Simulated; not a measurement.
# O8P2In2, r2SCAN: a self-consistent calculation at fixed positions

Program: an electronic-structure code (development build), plane waves with its own PAW datasets. The cell is disordered. It was generated, and needn't be a real material.

## Input

Lengths are in Å, energies in eV and positions fractional. Keys for the starting density, mixing and convergence are left out.

```yaml
crystal:
  lattice:
    - [5.129076, 0.447488, 0.455261]
    - [-0.780088, 6.52311, 0.41198]
    - [1.081264, 0.071854, 4.702934]
  atoms:
    - { symbol: O, position: [0.181572, 0.527417, 0.688193] }
    - { symbol: O, position: [0.755919, 0.776952, 0.438131] }
    - { symbol: O, position: [0.488344, 0.053006, 0.617604] }
    - { symbol: O, position: [0.038197, 0.853204, 0.871204] }
    - { symbol: P, position: [0.711552, 0.565053, 0.918175] }
    - { symbol: P, position: [0.07737, 0.200595, 0.892742] }
    - { symbol: In, position: [0.559424, 0.978876, 0.096552] }
    - { symbol: In, position: [0.130049, 0.550865, 0.204101] }
    - { symbol: O, position: [0.412451, 0.757153, 0.748283] }
    - { symbol: O, position: [0.766477, 0.28123, 0.6446] }
    - { symbol: O, position: [0.34829, 0.269092, 0.415207] }
    - { symbol: O, position: [0.935755, 0.012194, 0.558257] }
kpoints:
  mp_grid: { grid: [4, 3, 4], shift: [0.0, 0.0, 0.5] }
magnetization:
  spin_polarized: false
scf:
  occupations: { method: fermi_dirac }
  lower_state_search: "off"
hamiltonian:
  pseudopotentials: { kind: paw }
  xc: r2scan
basis:
  ecutwfc: 500
```

## Result

- Free energy: -17258.7472 eV per cell, -1438.2289 eV per atom (its zero depends on the PAW datasets)
- Energy extrapolated to zero smearing: -17258.6177 eV per cell
- Valence electrons: 84
- k-points at the start of the run: 24
- Spin: not polarised

Electrons near each atom are the smooth valence density's integral over a sphere (radii in Å: O 0.95, P 1.39, In 1.40). The spheres may overlap, only waves up to 11 Å⁻¹ are summed, and the values aren't ionic charges.

| Atom | Electrons |
|---|---|
| O 1 | 5.42 |
| O 2 | 5.34 |
| O 3 | 5.33 |
| O 4 | 5.37 |
| P 5 | 3.89 |
| P 6 | 3.90 |
| In 7 | 11.12 |
| In 8 | 11.18 |
| O 9 | 5.32 |
| O 10 | 5.33 |
| O 11 | 5.36 |
| O 12 | 5.27 |

Long-wave Fourier components of the smooth valence density, as the integral over the cell of the density times exp(-iG·r), in electrons:

| h k l | d, Å | Re | Im |
|---|---|---|---|
| 0 1 0 | 6.568 | 6.23 | 6.02 |
| 1 0 0 | 4.910 | -0.33 | -2.95 |
| 0 0 1 | 4.581 | -4.08 | 6.99 |
| 1 0 1 | 4.034 | -1.76 | -1.38 |
| 1 -1 0 | 4.018 | -12.0 | 10.3 |
| 0 1 1 | 3.868 | -0.14 | 11.9 |
| 1 1 0 | 3.853 | -12.2 | 14.8 |
| 0 1 -1 | 3.655 | -0.29 | 3.03 |
| 1 1 1 | 3.464 | 8.42 | 12.8 |
| 1 -1 1 | 3.411 | -7.58 | 0.38 |
| 0 2 0 | 3.284 | 7.66 | -0.99 |
| 1 0 -1 | 2.926 | 1.18 | -3.43 |
| 1 -2 0 | 2.787 | 8.05 | -4.09 |
| 0 2 1 | 2.749 | 5.67 | -4.90 |

This state isn't known to be the ground state.
